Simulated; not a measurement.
# CsCl6Re, PBE: a self-consistent calculation at fixed positions

Program: an electronic-structure code (development build), plane waves with its own PAW datasets. The cell is a crystal's, with a point defect. It was generated, and needn't be a real material.

## Input

Lengths are in Å, energies in eV and positions fractional. Keys for the starting density, mixing and convergence are left out.

```yaml
crystal:
  lattice:
    - [0.472898, 5.222224, 5.038452]
    - [5.248206, 0.356631, 5.154719]
    - [5.459918, 5.550203, 0.144918]
  atoms:
    - { symbol: Cs, position: [0.753158, 0.752788, 0.745107] }
    - { symbol: Cl, position: [0.774182, 0.222899, 0.235294] }
    - { symbol: Cl, position: [0.220505, 0.768597, 0.238042] }
    - { symbol: Cl, position: [0.22687, 0.764368, 0.77476] }
    - { symbol: Cl, position: [0.768391, 0.223495, 0.782032] }
    - { symbol: Cl, position: [0.237236, 0.234946, 0.766977] }
    - { symbol: Cl, position: [0.777132, 0.768806, 0.233567] }
    - { symbol: Re, position: [0.000269, 0.005018, 0.999522] }
kpoints:
  mp_grid: { grid: [3, 3, 3], shift: [0.5, 0.0, 0.0] }
magnetization:
  spin_polarized: false
scf:
  occupations: { method: fermi_dirac }
  lower_state_search: "off"
hamiltonian:
  pseudopotentials: { kind: paw }
  xc: pbe
basis:
  ecutwfc: 420
```

## Result

- Free energy: -23023.4005 eV per cell, -2877.9251 eV per atom (its zero depends on the PAW datasets)
- Energy extrapolated to zero smearing: -23023.2330 eV per cell
- Valence electrons: 66
- k-points at the start of the run: 14
- Spin: not polarised

Electrons near each atom are the smooth valence density's integral over a sphere (radii in Å: Cs 1.40, Cl 1.28, Re 1.40). The spheres may overlap, only waves up to 11 Å⁻¹ are summed, and the values aren't ionic charges.

| Atom | Electrons |
|---|---|
| Cs 1 | 6.69 |
| Cl 2 | 6.22 |
| Cl 3 | 6.21 |
| Cl 4 | 6.20 |
| Cl 5 | 6.21 |
| Cl 6 | 6.22 |
| Cl 7 | 6.22 |
| Re 8 | 13.55 |

Long-wave Fourier components of the smooth valence density, as its integral over the cell times exp(-iG·r), in electrons:

| h k l | d, Å | Re | Im |
|---|---|---|---|
| 1 1 1 | 6.270 | 17.2 | -7.09 |
| 0 0 1 | 6.035 | 16.6 | 6.35 |
| 0 1 0 | 5.729 | 16.8 | 6.03 |
| 1 0 0 | 5.551 | 17.1 | 6.08 |
| 1 0 1 | 5.173 | 17.3 | -0.65 |
| 0 1 1 | 5.079 | 17.1 | -1.07 |
| 1 1 0 | 5.019 | 17.0 | 1.48 |
| 1 1 2 | 3.890 | 5.80 | 0.11 |
| 1 2 1 | 3.665 | 5.44 | -0.29 |
| 2 1 1 | 3.603 | 5.56 | 0.22 |
| 0 1 -1 | 3.602 | 5.39 | -0.56 |
| 1 0 -1 | 3.482 | 5.22 | 0.70 |
| 1 -1 0 | 3.407 | 5.26 | 0.26 |
| 2 1 2 | 3.242 | 7.13 | 3.21 |

This state isn't known to be the ground state.
